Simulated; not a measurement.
# Sb4Yb2Mg4, PBE: a self-consistent calculation at fixed positions

Program: an electronic-structure code (development build), plane waves with its own PAW datasets. The cell matches entry 7222677 of the Crystallography Open Database, at 1.022 times its volume per atom.

## Input

Lengths are in Å, energies in eV and positions fractional. Keys for the starting density, mixing and convergence are left out.

```yaml
crystal:
  lattice:
    - [9.36746413, 0.0, 0.0]
    - [-2.34186603, 4.05623284, 0.0]
    - [0.0, 0.0, 7.59469673]
  atoms:
    - { symbol: Sb, position: [0.33335, 0.3333, 0.24529] }
    - { symbol: Sb, position: [0.83335, 0.3333, 0.24529] }
    - { symbol: Sb, position: [0.16665, 0.6667, 0.75471] }
    - { symbol: Sb, position: [0.66665, 0.6667, 0.75471] }
    - { symbol: Yb, position: [0.0, 0.0, 0.0] }
    - { symbol: Yb, position: [0.5, 0.0, 0.0] }
    - { symbol: Mg, position: [0.33335, 0.3333, 0.6317] }
    - { symbol: Mg, position: [0.83335, 0.3333, 0.6317] }
    - { symbol: Mg, position: [0.16665, 0.6667, 0.3683] }
    - { symbol: Mg, position: [0.66665, 0.6667, 0.3683] }
kpoints:
  mp_grid: { grid: [3, 5, 3], shift: [0.0, 0.0, 0.0] }
magnetization:
  spin_polarized: true
scf:
  occupations: { method: gaussian, width: 0.2783 }
hamiltonian:
  pseudopotentials: { kind: paw }
  xc: pbe
basis:
  ecutwfc: 420
```

## Result

- Free energy: -61229.9951 eV per cell, -6122.9995 eV per atom (its zero depends on the PAW datasets)
- Energy extrapolated to zero smearing: -61229.9283 eV per cell
- Valence electrons: 148
- k-points at the start of the run: 23
- Spin: collinear, with every site's spin moment under 0.01 μB

Electrons near each atom are the smooth valence density's integral over a sphere (radii in Å: Sb 1.40, Yb 1.40, Mg 1.40). The spheres may overlap, only waves up to 11 Å⁻¹ are summed, and the values aren't ionic charges.

| Atom | Electrons |
|---|---|
| Sb 1 | 13.26 |
| Sb 2 | 13.26 |
| Sb 3 | 13.26 |
| Sb 4 | 13.26 |
| Yb 5 | 21.96 |
| Yb 6 | 21.96 |
| Mg 7 | 8.88 |
| Mg 8 | 8.88 |
| Mg 9 | 8.88 |
| Mg 10 | 8.88 |

Long-wave Fourier components of the smooth valence density, as its integral over the cell times exp(-iG·r), in electrons:

| h k l | d, Å | Re | Im |
|---|---|---|---|
| 0 0 1 | 7.595 | 21.1 | 0.00 |
| 2 -1 0 | 4.056 | -0.03 | 0.00 |
| 0 0 2 | 3.797 | -8.05 | 0.00 |
| 0 1 1 | 3.578 | 29.7 | 0.00 |
| 0 1 -1 | 3.578 | 61.7 | 0.00 |
| 2 0 1 | 3.578 | 61.7 | 0.00 |
| 2 0 -1 | 3.578 | 29.7 | 0.00 |
| 2 -1 1 | 3.578 | 29.7 | 0.00 |
| 2 -1 -1 | 3.578 | 61.7 | 0.00 |
| 0 1 2 | 2.772 | 23.9 | 0.00 |
| 0 1 -2 | 2.772 | 74.2 | 0.00 |
| 2 0 2 | 2.772 | 74.2 | 0.00 |
| 2 0 -2 | 2.772 | 23.9 | 0.00 |
| 2 -1 2 | 2.772 | 23.9 | 0.00 |

This state isn't known to be the ground state.
